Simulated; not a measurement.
# Nb8Nd4, r2SCAN: a self-consistent calculation at fixed positions

Program: an electronic-structure code (development build), plane waves with its own PAW datasets. The cell is a known structure type with other elements put in, at an estimated volume. It was generated, and needn't be a real material.

## Input

Lengths are in Å, energies in eV and positions fractional. Keys for the starting density, mixing and convergence are left out.

```yaml
crystal:
  lattice:
    - [7.9708395, 0.0, 0.0]
    - [1.99270987, -7.20879326, 0.0]
    - [0.0, 0.0, -3.89782846]
  atoms:
    - { symbol: Nb, position: [0.215, 0.14, 0.75] }
    - { symbol: Nb, position: [0.715, 0.14, 0.75] }
    - { symbol: Nb, position: [0.285, 0.86, 0.25] }
    - { symbol: Nb, position: [0.785, 0.86, 0.25] }
    - { symbol: Nd, position: [0.05, 0.8, 0.75] }
    - { symbol: Nd, position: [0.55, 0.8, 0.75] }
    - { symbol: Nd, position: [0.45, 0.2, 0.25] }
    - { symbol: Nd, position: [0.95, 0.2, 0.25] }
    - { symbol: Nb, position: [0.375, 0.5, 0.75] }
    - { symbol: Nb, position: [0.875, 0.5, 0.75] }
    - { symbol: Nb, position: [0.125, 0.5, 0.25] }
    - { symbol: Nb, position: [0.625, 0.5, 0.25] }
kpoints:
  mp_grid: { grid: [3, 3, 5], shift: [0.5, 0.5, 0.0] }
magnetization:
  spin_polarized: true
scf:
  occupations: { method: cold, width: 0.0434 }
hamiltonian:
  pseudopotentials: { kind: paw }
  xc: r2scan
basis:
  ecutwfc: 500
```

## Result

- Free energy: -65881.4367 eV per cell, -5490.1197 eV per atom (its zero depends on the PAW datasets)
- Energy extrapolated to zero smearing: -65881.4354 eV per cell
- Valence electrons: 160
- k-points at the start of the run: 23 (the crystal's symmetry wasn't imposed)
- Spin: collinear
- Total spin moment of the cell: about 0.0 μB

Electrons near each atom are the smooth valence density's integral over a sphere (radii in Å: Nb 1.40, Nd 1.40). The spheres may overlap, only waves up to 11 Å⁻¹ are summed, and the values aren't ionic charges. The spin moments are the program's own, from other spheres that don't overlap.

| Atom | Electrons | Spin moment, μB |
|---|---|---|
| Nb 1 | 11.62 | 0.01 |
| Nb 2 | 11.62 | -0.01 |
| Nb 3 | 11.62 | 0.01 |
| Nb 4 | 11.62 | -0.01 |
| Nd 5 | 12.14 | -3.04 |
| Nd 6 | 12.14 | 3.04 |
| Nd 7 | 12.14 | -3.04 |
| Nd 8 | 12.14 | 3.04 |
| Nb 9 | 11.59 | 0.01 |
| Nb 10 | 11.59 | -0.01 |
| Nb 11 | 11.59 | 0.01 |
| Nb 12 | 11.59 | -0.01 |

Long-wave Fourier components of the smooth valence density, as its integral over the cell times exp(-iG·r), in electrons:

| h k l | d, Å | Re | Im |
|---|---|---|---|
| 0 1 0 | 7.209 | -1.68 | 0.00 |
| 2 0 0 | 3.841 | -3.34 | 0.00 |
| 2 1 0 | 3.841 | -3.33 | 0.00 |
| 0 2 0 | 3.604 | 0.31 | 0.00 |
| 0 1 1 | 3.429 | -5.19 | 0.00 |
| 0 1 -1 | 3.429 | 5.19 | 0.00 |
| 2 -1 0 | 3.068 | -15.4 | 0.00 |
| 2 2 0 | 3.068 | -15.4 | 0.00 |
| 2 0 1 | 2.736 | -0.34 | 0.00 |
| 2 0 -1 | 2.736 | 0.34 | 0.00 |
| 2 1 1 | 2.736 | 0.34 | 0.00 |
| 2 1 -1 | 2.736 | -0.34 | 0.00 |
| 0 2 1 | 2.646 | 9.90 | 0.00 |
| 0 2 -1 | 2.646 | -9.90 | 0.00 |

This state isn't known to be the ground state. An open f shell has many self-consistent states, and a run often ends in a higher one.
